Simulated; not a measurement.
# I2Li2O4H8, r2SCAN: a self-consistent calculation at fixed positions

Program: an electronic-structure code (development build), plane waves with its own PAW datasets. The cell is strained, with displaced atoms. It was generated, and needn't be a real material.

## Input

Lengths are in Å, energies in eV and positions fractional. Keys for the starting density, mixing and convergence are left out.

```yaml
crystal:
  lattice:
    - [5.616521, -0.012603, -0.00073]
    - [2.736222, 6.473734, -0.016357]
    - [1.149512, 3.159801, 6.30932]
  atoms:
    - { symbol: I, position: [0.236076, 0.138554, 0.219781] }
    - { symbol: I, position: [0.73013, 0.862618, 0.781569] }
    - { symbol: Li, position: [0.30576, 0.416465, 0.469293] }
    - { symbol: Li, position: [0.714842, 0.575974, 0.527732] }
    - { symbol: O, position: [0.982162, 0.707455, 0.313323] }
    - { symbol: O, position: [0.022799, 0.306282, 0.707814] }
    - { symbol: O, position: [0.593622, 0.489728, 0.281215] }
    - { symbol: O, position: [0.367917, 0.520781, 0.692068] }
    - { symbol: H, position: [0.981691, 0.720308, 0.157761] }
    - { symbol: H, position: [0.019199, 0.287514, 0.838551] }
    - { symbol: H, position: [0.074544, 0.810175, 0.289778] }
    - { symbol: H, position: [0.929457, 0.168073, 0.721794] }
    - { symbol: H, position: [0.572132, 0.635322, 0.175895] }
    - { symbol: H, position: [0.442498, 0.365031, 0.825479] }
    - { symbol: H, position: [0.718664, 0.367544, 0.267094] }
    - { symbol: H, position: [0.269318, 0.638677, 0.739769] }
kpoints:
  mp_grid: { grid: [4, 3, 3], shift: [0.0, 0.0, 0.0] }
magnetization:
  spin_polarized: false
scf:
  occupations: { method: tetrahedron }
  lower_state_search: "off"
hamiltonian:
  pseudopotentials: { kind: paw }
  xc: r2scan
basis:
  ecutwfc: 500
```

## Result

- Free energy: -17874.3687 eV per cell, -1117.1480 eV per atom (its zero depends on the PAW datasets)
- Valence electrons: 72
- k-points at the start of the run: 19
- Spin: not polarised

Electrons near each atom are the smooth valence density's integral over a sphere (radii in Å: I 1.40, Li 1.40, O 0.95, H 0.66). The spheres may overlap, only waves up to 11 Å⁻¹ are summed, and the values aren't ionic charges.

| Atom | Electrons |
|---|---|
| I 1 | 15.12 |
| I 2 | 15.10 |
| Li 3 | 2.93 |
| Li 4 | 2.80 |
| O 5 | 5.93 |
| O 6 | 5.93 |
| O 7 | 6.13 |
| O 8 | 5.95 |
| H 9 | 0.81 |
| H 10 | 1.31 |
| H 11 | 1.01 |
| H 12 | 0.59 |
| H 13 | 1.18 |
| H 14 | 0.87 |
| H 15 | 1.19 |
| H 16 | 1.00 |

Long-wave Fourier components of the smooth valence density, as its integral over the cell times exp(-iG·r), in electrons:

| h k l | d, Å | Re | Im |
|---|---|---|---|
| 0 0 1 | 6.317 | -4.89 | -0.08 |
| 0 1 0 | 5.800 | -1.61 | 0.37 |
| 0 1 1 | 5.731 | 0.60 | -0.83 |
| 1 0 0 | 5.176 | 2.05 | -1.17 |
| 1 1 0 | 4.812 | -15.7 | -1.01 |
| 1 1 1 | 4.688 | -16.9 | -4.88 |
| 1 0 -1 | 4.057 | 16.0 | 2.10 |
| 1 0 1 | 3.953 | -16.4 | -0.45 |
| 0 1 -1 | 3.555 | 17.4 | -0.66 |
| 0 1 2 | 3.507 | -15.3 | 1.92 |
| 1 2 1 | 3.400 | 0.64 | 1.74 |
| 1 -1 -1 | 3.333 | 31.3 | 3.61 |
| 1 -1 0 | 3.317 | 24.2 | 2.49 |
| 1 1 -1 | 3.316 | 6.20 | 1.05 |

This state isn't known to be the ground state.
